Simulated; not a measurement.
# Ni2O2, r2SCAN: a self-consistent calculation at fixed positions

Program: an electronic-structure code (development build), plane waves with its own PAW datasets. The cell is a known structure type with other elements put in, at an estimated volume. It was generated, and needn't be a real material.

## Input

Lengths are in Å, energies in eV and positions fractional. Keys for the starting density, mixing and convergence are left out.

```yaml
crystal:
  lattice:
    - [4.22491058, 2.11245529, 2.11245529]
    - [2.11245529, 4.22491058, 2.11245529]
    - [2.11245529, 2.11245529, 4.22491058]
  atoms:
    - { symbol: Ni, position: [0.0, 0.0, 0.0], spin: 2.0 }
    - { symbol: Ni, position: [0.5, 0.5, 0.5], spin: -2.0 }
    - { symbol: O, position: [0.25, 0.25, 0.25] }
    - { symbol: O, position: [0.75, 0.75, 0.75] }
kpoints:
  mp_grid: { grid: [7, 7, 7], shift: [0.0, 0.0, 0.0] }
magnetization:
  spin_polarized: true
scf:
  occupations: { method: fermi_dirac, width: 0.0235 }
hamiltonian:
  pseudopotentials: { kind: paw }
  xc: r2scan
basis:
  ecutwfc: 500
```

## Result

- Free energy: -12827.1692 eV per cell, -3206.7923 eV per atom (its zero depends on the PAW datasets)
- Energy extrapolated to zero smearing: -12827.1692 eV per cell
- Valence electrons: 48
- k-points at the start of the run: 44
- Spin: collinear
- Total spin moment of the cell: about 0.0 μB

Electrons near each atom are the smooth valence density's integral over a sphere (radii in Å: Ni 1.38, O 0.95). The spheres may overlap, only waves up to 11 Å⁻¹ are summed, and the values aren't ionic charges. The spin moments are the program's own, from other spheres that don't overlap.

| Atom | Electrons | Spin moment, μB |
|---|---|---|
| Ni 1 | 17.48 | 1.59 |
| Ni 2 | 17.48 | -1.59 |
| O 3 | 5.71 | 0.00 |
| O 4 | 5.71 | 0.00 |

Long-wave Fourier components of the smooth valence density, as its integral over the cell times exp(-iG·r), in electrons:

| h k l | d, Å | Re | Im |
|---|---|---|---|
| 2 2 2 | 2.439 | 16.5 | 0.00 |
| 1 0 1 | 2.439 | 16.5 | 0.00 |
| 1 1 0 | 2.439 | 16.5 | 0.00 |
| 0 1 1 | 2.439 | 16.5 | 0.00 |
| 1 1 2 | 2.112 | 28.4 | 0.00 |
| 1 2 1 | 2.112 | 28.4 | 0.00 |
| 2 1 1 | 2.112 | 28.4 | 0.00 |
| 0 1 -1 | 1.494 | 19.3 | 0.00 |
| 1 0 -1 | 1.494 | 19.3 | 0.00 |
| 1 -1 0 | 1.494 | 19.3 | 0.00 |
| 2 3 3 | 1.494 | 19.3 | 0.00 |
| 3 2 3 | 1.494 | 19.3 | 0.00 |
| 3 3 2 | 1.494 | 19.3 | 0.00 |
| 0 0 2 | 1.274 | 10.2 | 0.00 |

This state isn't known to be the ground state.
